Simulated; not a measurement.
# Br4H4, HSE06: a self-consistent calculation at fixed positions

Program: an electronic-structure code (development build), plane waves with its own PAW datasets. The cell is a crystal's, with a point defect. It was generated, and needn't be a real material.

## Input

Lengths are in Å, energies in eV and positions fractional. Keys for the starting density, mixing and convergence are left out.

```yaml
crystal:
  lattice:
    - [-5.680473, 0.040281, -0.026219]
    - [0.026219, -0.00647, 5.54738]
    - [2.813065, 5.523509, 2.780329]
  atoms:
    - { symbol: Br, position: [0.003655, 0.035553, 0.008753] }
    - { symbol: H, position: [0.488158, 0.462153, 0.023251] }
    - { symbol: H, position: [0.771218, 0.733532, 0.5066] }
    - { symbol: H, position: [0.223948, 0.269392, 0.463841] }
    - { symbol: Br, position: [0.715298, 0.315229, 0.450458] }
    - { symbol: Br, position: [0.216277, 0.764033, 0.507388] }
    - { symbol: H, position: [0.039554, 0.459877, 0.018425] }
    - { symbol: Br, position: [0.507419, 0.964487, 0.028964] }
kpoints:
  mp_grid: { grid: [2, 2, 2], shift: [0, 0, 0] }
magnetization:
  spin_polarized: false
scf:
  occupations: { method: gaussian, width: 0.0205 }
hamiltonian:
  pseudopotentials: { kind: paw }
  xc: hse06
total_charge: 1
basis:
  ecutwfc: 420
```

## Result

The hybrid ran on the mesh above. Its free energy and density were then corrected to a 4×4×3 mesh, by adding the change that a PBE run showed between the two meshes.

- Free energy: -11193.0558 eV per cell, -1399.1320 eV per atom (its zero depends on the PAW datasets)
- Valence electrons: 31
- k-points at the start of the run: 8
- Spin: not polarised

Electrons near each atom are the smooth valence density's integral over a sphere (radii in Å: Br 1.40, H 0.66). The spheres may overlap, only waves up to 11 Å⁻¹ are summed, and the values aren't ionic charges.

| Atom | Electrons |
|---|---|
| Br 1 | 5.67 |
| H 2 | 0.34 |
| H 3 | 0.29 |
| H 4 | 0.30 |
| Br 5 | 5.72 |
| Br 6 | 5.72 |
| H 7 | 0.36 |
| Br 8 | 5.76 |

Long-wave Fourier components of the smooth valence density, as its integral over the cell times exp(-iG·r), in electrons:

| h k l | d, Å | Re | Im |
|---|---|---|---|
| 0 0 1 | 5.546 | 0.11 | -3.00 |
| 1 0 0 | 5.085 | 0.05 | -0.15 |
| 1 0 -1 | 5.027 | -1.85 | -0.89 |
| 0 1 0 | 4.966 | 6.43 | -0.03 |
| 0 1 1 | 4.957 | 7.95 | -1.21 |
| 1 -1 -1 | 3.987 | 6.42 | 4.42 |
| 1 1 0 | 3.950 | 6.67 | -1.79 |
| 1 -1 0 | 3.256 | -4.65 | -1.16 |
| 1 1 1 | 3.230 | -5.57 | -1.24 |
| 1 -1 -2 | 3.220 | -5.30 | -0.60 |
| 1 1 -1 | 3.205 | -4.84 | -0.64 |
| 1 0 1 | 3.119 | 0.76 | 0.64 |
| 0 1 -1 | 3.080 | 6.48 | -0.49 |
| 1 0 -2 | 3.079 | 2.12 | -0.97 |

This state isn't known to be the ground state.
